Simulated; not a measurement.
# PrNaCs2F6, PBE +U: a self-consistent calculation at fixed positions

Program: an electronic-structure code (development build), plane waves with its own PAW datasets. The cell is a known structure type with other elements put in, at an estimated volume. It was generated, and needn't be a real material.

## Input

Lengths are in Å, energies in eV and positions fractional. Keys for the starting density, mixing and convergence are left out.

```yaml
crystal:
  lattice:
    - [0.0, 4.62526426, 4.62526426]
    - [4.62526426, 0.0, 4.62526426]
    - [4.62526426, 4.62526426, 0.0]
  symmetry: { detect: false, time_reversal: true }
  atoms:
    - { symbol: Pr, position: [0.0, 0.0, 0.0], spin: 2.0 }
    - { symbol: Na, position: [0.5, 0.5, 0.5] }
    - { symbol: Cs, position: [0.25, 0.25, 0.25] }
    - { symbol: Cs, position: [0.75, 0.75, 0.75] }
    - { symbol: F, position: [0.749715462, 0.250284538, 0.250284538] }
    - { symbol: F, position: [0.250284538, 0.749715462, 0.749715462] }
    - { symbol: F, position: [0.250284538, 0.749715462, 0.250284538] }
    - { symbol: F, position: [0.749715462, 0.250284538, 0.749715462] }
    - { symbol: F, position: [0.250284538, 0.250284538, 0.749715462] }
    - { symbol: F, position: [0.749715462, 0.749715462, 0.250284538] }
kpoints:
  mp_grid: { grid: [4, 4, 4], shift: [0.0, 0.0, 0.0] }
magnetization:
  spin_polarized: true
scf:
  occupations: { method: fermi_dirac }
hamiltonian:
  pseudopotentials: { kind: paw }
  xc: pbe
  hubbard:
    projectors: all-electron-ortho-atomic
    sites: [{ species: Pr, l: f, u_eff: 4.59 }]
basis:
  ecutwfc: 420
```

## Result

- Free energy: -24628.0353 eV per cell, -2462.8035 eV per atom (its zero depends on the PAW datasets)
- Energy extrapolated to zero smearing: -24628.0353 eV per cell
- Valence electrons: 82
- k-points at the start of the run: 36
- Spin: collinear
- Total spin moment of the cell: about 2.0 μB

Electrons near each atom are the smooth valence density's integral over a sphere (radii in Å: Pr 1.40, Na 1.40, Cs 1.40, F 0.96). The spheres may overlap, only waves up to 11 Å⁻¹ are summed, and the values aren't ionic charges. The spin moments are the program's own, from other spheres that don't overlap.

| Atom | Electrons | Spin moment, μB |
|---|---|---|
| Pr 1 | 10.41 | 1.89 |
| Na 2 | 8.40 | 0.00 |
| Cs 3 | 6.69 | 0.00 |
| Cs 4 | 6.69 | 0.00 |
| F 5 | 6.70 | 0.00 |
| F 6 | 6.70 | 0.00 |
| F 7 | 6.70 | 0.00 |
| F 8 | 6.70 | 0.00 |
| F 9 | 6.70 | 0.00 |
| F 10 | 6.70 | 0.00 |

Eigenvalues of the Hubbard occupation matrices (spin up; spin down):

- Pr 1 4f: 0.00 0.01 0.02 0.02 0.02 1.00 1.00; 0.00 0.01 0.01 0.01 0.02 0.02 0.02

Long-wave Fourier components of the smooth valence density, as its integral over the cell times exp(-iG·r), in electrons:

| h k l | d, Å | Re | Im |
|---|---|---|---|
| 0 1 0 | 5.341 | 1.40 | 0.00 |
| 1 0 0 | 5.341 | 1.40 | 0.00 |
| 1 1 1 | 5.341 | 1.40 | 0.00 |
| 0 0 1 | 5.341 | 1.40 | 0.00 |
| 0 1 1 | 4.625 | 18.3 | 0.00 |
| 1 0 1 | 4.625 | 18.3 | 0.00 |
| 1 1 0 | 4.625 | 18.3 | 0.00 |
| 1 -1 0 | 3.271 | 8.63 | 0.00 |
| 1 2 1 | 3.271 | 8.65 | 0.00 |
| 2 1 1 | 3.271 | 8.63 | 0.00 |
| 0 1 -1 | 3.271 | 8.63 | 0.00 |
| 1 0 -1 | 3.271 | 8.65 | 0.00 |
| 1 1 2 | 3.271 | 8.63 | 0.00 |
| 0 2 1 | 2.789 | -1.35 | 0.00 |

This state isn't known to be the ground state. An open f shell has many self-consistent states, and a run often ends in a higher one.
